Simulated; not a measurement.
# LuBi2O4Br, PBEsol with spin-orbit coupling: a self-consistent calculation at fixed positions

Program: an electronic-structure code (development build), plane waves with its own PAW datasets. The cell is strained, with displaced atoms. It was generated, and needn't be a real material.

## Input

Lengths are in Å, energies in eV and positions fractional. Keys for the starting density, mixing and convergence are left out.

```yaml
crystal:
  lattice:
    - [3.846944, 0.012178, -0.071458]
    - [0.012178, 3.991565, -0.09231]
    - [-0.169677, -0.219192, 9.193693]
  atoms:
    - { symbol: Lu, position: [0.998663, 0.027011, 0.998166] }
    - { symbol: Bi, position: [0.521669, 0.482631, 0.723558] }
    - { symbol: Bi, position: [0.433674, 0.492831, 0.283045] }
    - { symbol: O, position: [0.484015, 0.970866, 0.853768] }
    - { symbol: O, position: [0.996876, 0.454218, 0.865457] }
    - { symbol: O, position: [0.422412, 0.012937, 0.146362] }
    - { symbol: O, position: [0.963626, 0.527915, 0.13921] }
    - { symbol: Br, position: [0.069518, 0.99673, 0.505575] }
kpoints:
  mp_grid: { grid: [5, 5, 2], shift: [0.0, 0.0, 0.0] }
magnetization:
  noncollinear: true
  spin_orbit: true
scf:
  occupations: { method: fermi_dirac }
hamiltonian:
  pseudopotentials: { kind: paw_fr }
  xc: pbesol
basis:
  ecutwfc: 420
```

## Result

- Free energy: -44178.2311 eV per cell, -5522.2789 eV per atom (its zero depends on the PAW datasets)
- Energy extrapolated to zero smearing: -44178.2301 eV per cell
- Valence electrons: 86
- k-points at the start of the run: 26
- Spin: spinor wavefunctions, with every site's spin moment under 0.01 μB

Electrons near each atom are the smooth valence density's integral over a sphere (radii in Å: Lu 1.40, Bi 1.40, O 0.95, Br 1.40). The spheres may overlap, only waves up to 11 Å⁻¹ are summed, and the values aren't ionic charges.

| Atom | Electrons |
|---|---|
| Lu 1 | 23.08 |
| Bi 2 | 12.69 |
| Bi 3 | 12.69 |
| O 4 | 5.62 |
| O 5 | 5.64 |
| O 6 | 5.64 |
| O 7 | 5.60 |
| Br 8 | 6.05 |

Long-wave Fourier components of the smooth valence density, as its integral over the cell times exp(-iG·r), in electrons:

| h k l | d, Å | Re | Im |
|---|---|---|---|
| 0 0 1 | 9.181 | 27.0 | 0.47 |
| 0 0 2 | 4.591 | 0.80 | 1.01 |
| 0 1 0 | 3.988 | 4.09 | -4.81 |
| 1 0 0 | 3.845 | 5.11 | -5.84 |
| 0 1 -1 | 3.722 | 16.8 | -3.59 |
| 0 1 1 | 3.597 | 19.4 | -2.62 |
| 1 0 -1 | 3.594 | 25.0 | 2.28 |
| 1 0 1 | 3.501 | 14.0 | 0.53 |
| 0 1 -2 | 3.083 | 33.3 | -1.39 |
| 0 0 3 | 3.061 | 6.79 | 0.73 |
| 1 0 -2 | 3.003 | 33.8 | 1.78 |
| 0 1 2 | 2.943 | 33.5 | -2.21 |
| 1 0 2 | 2.896 | 34.3 | 0.89 |
| 1 1 0 | 2.775 | 15.8 | -5.05 |

This state isn't known to be the ground state.
